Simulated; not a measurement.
# O2Sc2Br2, a composed functional: a self-consistent calculation at fixed positions

Program: an electronic-structure code (development build), plane waves with its own PAW datasets. The cell is a known structure type with other elements put in, then strained and with its atoms displaced. It was generated, and needn't be a real material.

## Input

Lengths are in Å, energies in eV and positions fractional. Keys for the starting density, mixing and convergence are left out.

```yaml
crystal:
  lattice:
    - [3.769029, -0.013118, -0.018608]
    - [-0.013118, 3.839508, 0.017914]
    - [-0.042228, 0.040652, 8.736769]
  atoms:
    - { symbol: O, position: [0.987875, 0.996814, 0.003772] }
    - { symbol: O, position: [0.505137, 0.466534, 0.006827] }
    - { symbol: Sc, position: [0.998237, 0.520743, 0.124679] }
    - { symbol: Sc, position: [0.519496, 0.003861, 0.863647] }
    - { symbol: Br, position: [0.997209, 0.502782, 0.666955] }
    - { symbol: Br, position: [0.474641, 0.025224, 0.328984] }
kpoints:
  mp_grid: { grid: [5, 5, 2], shift: [0.5, 0.5, 0.5] }
magnetization:
  spin_polarized: false
scf:
  occupations: { method: fermi_dirac, width: 0.1241 }
  lower_state_search: "off"
hamiltonian:
  pseudopotentials: { kind: paw }
  xc: { exchange: r2scan, correlation: pbe }
basis:
  ecutwfc: 500
```

## Result

- Free energy: -11014.9126 eV per cell, -1835.8188 eV per atom (its zero depends on the PAW datasets)
- Energy extrapolated to zero smearing: -11014.9126 eV per cell
- Valence electrons: 48
- k-points at the start of the run: 25
- Spin: not polarised

Electrons near each atom are the smooth valence density's integral over a sphere (radii in Å: O 0.95, Sc 1.40, Br 1.40). The spheres may overlap, only waves up to 11 Å⁻¹ are summed, and the values aren't ionic charges.

| Atom | Electrons |
|---|---|
| O 1 | 5.72 |
| O 2 | 5.72 |
| Sc 3 | 9.43 |
| Sc 4 | 9.28 |
| Br 5 | 6.08 |
| Br 6 | 6.09 |

Long-wave Fourier components of the smooth valence density, as the integral over the cell of the density times exp(-iG·r), in electrons:

| h k l | d, Å | Re | Im |
|---|---|---|---|
| 0 0 1 | 8.736 | 19.1 | -0.03 |
| 0 0 2 | 4.368 | 4.94 | -0.88 |
| 0 1 0 | 3.839 | 0.13 | -0.79 |
| 1 0 0 | 3.769 | 0.08 | 0.95 |
| 0 1 1 | 3.527 | -0.01 | 3.42 |
| 0 1 -1 | 3.503 | -0.27 | -3.76 |
| 1 0 -1 | 3.473 | 1.47 | 4.83 |
| 1 0 1 | 3.448 | -0.84 | -2.05 |
| 0 0 3 | 2.912 | 4.96 | -1.75 |
| 0 1 2 | 2.897 | 0.38 | 16.1 |
| 0 1 -2 | 2.871 | -2.08 | -17.0 |
| 1 0 -2 | 2.867 | 1.19 | 16.7 |
| 1 0 2 | 2.840 | 0.70 | -15.3 |
| 1 -1 0 | 2.699 | -7.25 | -1.81 |

This state isn't known to be the ground state.
